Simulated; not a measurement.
# Li4O8Ti2, r2SCAN: a self-consistent calculation at fixed positions

Program: an electronic-structure code (development build), plane waves with its own PAW datasets. The cell is a known structure type with other elements put in, at an estimated volume. It was generated, and needn't be a real material.

## Input

Lengths are in Å, energies in eV and positions fractional. Keys for the starting density, mixing and convergence are left out.

```yaml
crystal:
  lattice:
    - [4.824244, 2.945099, 0.0]
    - [4.824244, -2.945099, 0.0]
    - [0.050008, 0.0, -4.940228]
  atoms:
    - { symbol: Li, position: [0.652, 0.946, 0.754] }
    - { symbol: Li, position: [0.054, 0.348, 0.746] }
    - { symbol: Li, position: [0.348, 0.054, 0.246] }
    - { symbol: Li, position: [0.946, 0.652, 0.254] }
    - { symbol: O, position: [0.2683, 0.9843, 0.8779] }
    - { symbol: O, position: [0.0157, 0.7317, 0.6221] }
    - { symbol: O, position: [0.7317, 0.0157, 0.1221] }
    - { symbol: O, position: [0.9843, 0.2683, 0.3779] }
    - { symbol: Ti, position: [0.32837, 0.67163, 0.75] }
    - { symbol: Ti, position: [0.67163, 0.32837, 0.25] }
    - { symbol: O, position: [0.4929, 0.2925, 0.5585] }
    - { symbol: O, position: [0.7075, 0.5071, 0.9415] }
    - { symbol: O, position: [0.5071, 0.7075, 0.4415] }
    - { symbol: O, position: [0.2925, 0.4929, 0.0585] }
kpoints:
  mp_grid: { grid: [4, 4, 4], shift: [0.0, 0.0, 0.5] }
magnetization:
  spin_polarized: false
scf:
  occupations: { method: fermi_dirac, width: 0.081 }
  lower_state_search: "off"
hamiltonian:
  pseudopotentials: { kind: paw }
  xc: r2scan
basis:
  ecutwfc: 500
```

## Result

- Free energy: -10384.4508 eV per cell, -741.7465 eV per atom (its zero depends on the PAW datasets)
- Energy extrapolated to zero smearing: -10384.2630 eV per cell
- Valence electrons: 84
- k-points at the start of the run: 20
- Spin: not polarised

Electrons near each atom are the smooth valence density's integral over a sphere (radii in Å: Li 1.40, O 0.95, Ti 1.40). The spheres may overlap, only waves up to 11 Å⁻¹ are summed, and the values aren't ionic charges.

| Atom | Electrons |
|---|---|
| Li 1 | 3.40 |
| Li 2 | 3.40 |
| Li 3 | 3.40 |
| Li 4 | 3.40 |
| O 5 | 5.67 |
| O 6 | 5.67 |
| O 7 | 5.67 |
| O 8 | 5.67 |
| Ti 9 | 12.75 |
| Ti 10 | 12.75 |
| O 11 | 5.62 |
| O 12 | 5.62 |
| O 13 | 5.62 |
| O 14 | 5.62 |

Long-wave Fourier components of the smooth valence density, as its integral over the cell times exp(-iG·r), in electrons:

| h k l | d, Å | Re | Im |
|---|---|---|---|
| 0 1 0 | 5.027 | -11.4 | 0.00 |
| 1 0 0 | 5.027 | -11.4 | 0.00 |
| 1 1 0 | 4.824 | 15.7 | 0.00 |
| 0 1 1 | 3.533 | -15.0 | 0.00 |
| 1 0 1 | 3.533 | 15.0 | 0.00 |
| 0 1 -1 | 3.514 | 17.7 | 0.00 |
| 1 0 -1 | 3.514 | -17.7 | 0.00 |
| 1 -1 0 | 2.945 | -8.24 | 0.00 |
| 1 2 0 | 2.823 | -11.7 | 0.00 |
| 2 1 0 | 2.823 | -11.7 | 0.00 |
| 1 -1 1 | 2.530 | -0.86 | 0.00 |
| 1 -1 -1 | 2.530 | 0.86 | 0.00 |
| 0 2 0 | 2.514 | -4.26 | 0.00 |
| 2 0 0 | 2.514 | -4.26 | 0.00 |

This state isn't known to be the ground state.
